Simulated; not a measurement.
# InSiSb3, a composed functional: a self-consistent calculation at fixed positions

Program: an electronic-structure code (development build), plane waves with its own PAW datasets. The cell is a known structure type with other elements put in, then strained and with its atoms displaced. It was generated, and needn't be a real material.

## Input

Lengths are in Å, energies in eV and positions fractional. Keys for the starting density, mixing and convergence are left out.

```yaml
crystal:
  lattice:
    - [3.502335, 5.902513, -0.104665]
    - [-3.267688, 5.767039, -0.126803]
    - [0.022323, -0.134758, 6.447937]
  atoms:
    - { symbol: In, position: [0.325204, 0.339357, 0.497342] }
    - { symbol: Si, position: [0.973666, 0.984419, 0.351942] }
    - { symbol: Sb, position: [0.028977, 0.64754, 0.229171] }
    - { symbol: Sb, position: [0.376836, 0.996454, 0.263911] }
    - { symbol: Sb, position: [0.63543, 0.350612, 0.258853] }
kpoints:
  mp_grid: { grid: [2, 2, 2], shift: [0, 0, 0] }
magnetization:
  spin_polarized: false
scf:
  occupations: { method: fermi_dirac }
hamiltonian:
  pseudopotentials: { kind: paw }
  xc:
    exchange: pbe
    correlation: pbe
    exx: { coeff: 0.39, omega: 0.254 }
basis:
  ecutwfc: 420
```

## Result

The hybrid ran on the mesh above. Its free energy and density were then corrected to a 3×3×3 mesh, by adding the change that a PBE run showed between the two meshes.

- Free energy: -25708.3117 eV per cell, -5141.6623 eV per atom (its zero depends on the PAW datasets)
- Valence electrons: 62
- k-points at the start of the run: 8
- Spin: not polarised

Electrons near each atom are the smooth valence density's integral over a sphere (radii in Å: In 1.40, Si 1.40, Sb 1.40). The spheres may overlap, only waves up to 11 Å⁻¹ are summed, and the values aren't ionic charges.

| Atom | Electrons |
|---|---|
| In 1 | 11.58 |
| Si 2 | 3.44 |
| Sb 3 | 13.28 |
| Sb 4 | 12.99 |
| Sb 5 | 13.06 |

Long-wave Fourier components of the smooth valence density, as its integral over the cell times exp(-iG·r), in electrons:

| h k l | d, Å | Re | Im |
|---|---|---|---|
| 0 0 1 | 6.444 | -13.2 | -41.7 |
| 1 0 0 | 5.957 | -7.20 | -10.9 |
| 1 1 0 | 5.827 | -4.77 | 13.4 |
| 0 1 0 | 5.752 | -5.43 | -8.67 |
| 1 1 -1 | 4.413 | -0.52 | -6.81 |
| 1 0 -1 | 4.405 | 7.15 | 5.60 |
| 0 1 -1 | 4.349 | 2.30 | 9.17 |
| 1 0 1 | 4.344 | 4.42 | 11.2 |
| 1 1 1 | 4.237 | 6.78 | -6.47 |
| 0 1 1 | 4.235 | 2.53 | 10.2 |
| 2 1 0 | 3.429 | -0.19 | 27.2 |
| 1 -1 0 | 3.383 | -6.70 | -21.9 |
| 1 2 0 | 3.312 | -6.44 | -23.4 |
| 0 0 2 | 3.222 | -19.8 | 1.82 |

This state isn't known to be the ground state.
